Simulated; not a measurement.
# Se4Cu4, a composed functional: a self-consistent calculation at fixed positions

Program: an electronic-structure code (development build), plane waves with its own PAW datasets. The cell is a known structure type with other elements put in, then strained and with its atoms displaced. It was generated, and needn't be a real material.

## Input

Lengths are in Å, energies in eV and positions fractional. Keys for the starting density, mixing and convergence are left out.

```yaml
crystal:
  lattice:
    - [0.028251, 5.524885, -0.004557]
    - [5.376781, 0.028251, -0.333575]
    - [3.034236, 2.781099, -5.510689]
  atoms:
    - { symbol: Se, position: [0.393545, 0.344902, 0.744884] }
    - { symbol: Se, position: [0.658588, 0.117758, 0.2465] }
    - { symbol: Se, position: [0.876614, 0.898183, 0.748036] }
    - { symbol: Se, position: [0.096191, 0.615424, 0.252474] }
    - { symbol: Cu, position: [0.502979, 0.494096, 0.008514] }
    - { symbol: Cu, position: [0.26256, 0.745965, 0.503723] }
    - { symbol: Cu, position: [0.003409, 0.985054, 0.000967] }
    - { symbol: Cu, position: [0.739196, 0.247811, 0.50166] }
kpoints:
  mp_grid: { grid: [4, 4, 4], shift: [0.0, 0.0, 0.5] }
magnetization:
  spin_polarized: false
scf:
  occupations: { method: fermi_dirac, width: 0.1225 }
  lower_state_search: "off"
hamiltonian:
  pseudopotentials: { kind: paw }
  xc: { exchange: rpbe, correlation: pbe }
basis:
  ecutwfc: 420
```

## Result

- Free energy: -48421.9366 eV per cell, -6052.7421 eV per atom (its zero depends on the PAW datasets)
- Energy extrapolated to zero smearing: -48421.7991 eV per cell
- Valence electrons: 140
- k-points at the start of the run: 32
- Spin: not polarised

Electrons near each atom are the smooth valence density's integral over a sphere (radii in Å: Se 1.40, Cu 1.40). The spheres may overlap, only waves up to 11 Å⁻¹ are summed, and the values aren't ionic charges.

| Atom | Electrons |
|---|---|
| Se 1 | 15.25 |
| Se 2 | 15.18 |
| Se 3 | 15.22 |
| Se 4 | 15.34 |
| Cu 5 | 18.57 |
| Cu 6 | 18.56 |
| Cu 7 | 19.05 |
| Cu 8 | 19.16 |

Long-wave Fourier components of the smooth valence density, as the integral over the cell of the density times exp(-iG·r), in electrons:

| h k l | d, Å | Re | Im |
|---|---|---|---|
| 0 0 1 | 5.311 | -0.55 | -0.45 |
| 0 1 1 | 5.031 | 3.41 | 5.13 |
| 1 0 1 | 4.903 | 5.23 | -3.52 |
| 1 0 0 | 4.900 | 0.35 | 4.74 |
| 0 1 0 | 4.554 | 2.80 | -2.25 |
| 1 1 1 | 3.861 | -0.20 | 2.08 |
| 1 -1 0 | 3.822 | -0.21 | -2.34 |
| 1 1 2 | 3.266 | 61.1 | -46.3 |
| 1 -1 -1 | 3.240 | 55.9 | -46.2 |
| 0 1 2 | 3.136 | -3.39 | 4.49 |
| 1 1 0 | 2.998 | 58.0 | 44.5 |
| 1 0 2 | 2.982 | -4.35 | -1.50 |
| 1 -1 1 | 2.981 | 60.3 | 37.8 |
| 1 0 -1 | 2.980 | -0.21 | 3.53 |

This state isn't known to be the ground state.
